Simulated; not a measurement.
# SrCrO3, a composed functional: a self-consistent calculation at fixed positions

Program: an electronic-structure code (development build), plane waves with its own PAW datasets. The cell is a known structure type with other elements put in, at an estimated volume. It was generated, and needn't be a real material.

## Input

Lengths are in Å, energies in eV and positions fractional. Keys for the starting density, mixing and convergence are left out.

```yaml
crystal:
  lattice:
    - [4.062025, 0.0, 0.0]
    - [0.0, 4.062025, 0.0]
    - [0.0, 0.0, 4.062025]
  atoms:
    - { symbol: Sr, position: [0.5, 0.5, 0.5] }
    - { symbol: Cr, position: [0.0, 0.0, 0.0], spin: 3.0 }
    - { symbol: O, position: [0.5, 0.0, 0.0] }
    - { symbol: O, position: [0.0, 0.5, 0.0] }
    - { symbol: O, position: [0.0, 0.0, 0.5] }
kpoints:
  mp_grid: { grid: [5, 5, 5], shift: [0, 0, 0] }
magnetization:
  spin_polarized: true
scf:
  occupations: { method: gaussian, width: 0.0627 }
hamiltonian:
  pseudopotentials: { kind: paw }
  xc: { preset: r2scan0, exx: 0.352 }
basis:
  ecutwfc: 500
```

## Result

- Free energy: -8643.0433 eV per cell, -1728.6087 eV per atom (its zero depends on the PAW datasets)
- Energy extrapolated to zero smearing: -8643.0433 eV per cell
- Valence electrons: 42
- k-points at the start of the run: 10
- Spin: collinear
- Total spin moment of the cell: about 2.0 μB

Electrons near each atom are the smooth valence density's integral over a sphere (radii in Å: Sr 1.40, Cr 1.40, O 0.95). The spheres may overlap, only waves up to 11 Å⁻¹ are summed, and the values aren't ionic charges. The spin moments are the program's own, from other spheres that don't overlap.

| Atom | Electrons | Spin moment, μB |
|---|---|---|
| Sr 1 | 7.93 | 0.00 |
| Cr 2 | 13.60 | 2.48 |
| O 3 | 5.72 | 0.00 |
| O 4 | 5.52 | -0.77 |
| O 5 | 5.72 | 0.00 |

Long-wave Fourier components of the smooth valence density, as its integral over the cell times exp(-iG·r), in electrons:

| h k l | d, Å | Re | Im |
|---|---|---|---|
| 0 0 1 | 4.062 | 9.60 | 0.00 |
| 0 1 0 | 4.062 | 10.2 | 0.00 |
| 1 0 0 | 4.062 | 9.60 | 0.00 |
| 0 1 1 | 2.872 | 9.00 | 0.00 |
| 0 1 -1 | 2.872 | 9.00 | 0.00 |
| 1 0 1 | 2.872 | 8.80 | 0.00 |
| 1 0 -1 | 2.872 | 8.51 | 0.00 |
| 1 1 0 | 2.872 | 9.00 | 0.00 |
| 1 -1 0 | 2.872 | 9.00 | 0.00 |
| 1 1 1 | 2.345 | -6.72 | 0.00 |
| 1 1 -1 | 2.345 | -6.47 | 0.00 |
| 1 -1 1 | 2.345 | -6.72 | 0.00 |
| 1 -1 -1 | 2.345 | -6.47 | 0.00 |
| 0 0 2 | 2.031 | 18.4 | 0.00 |

This state isn't known to be the ground state. A hybrid can settle in a wrong state on a partly filled d or f shell, so these values are doubtful.
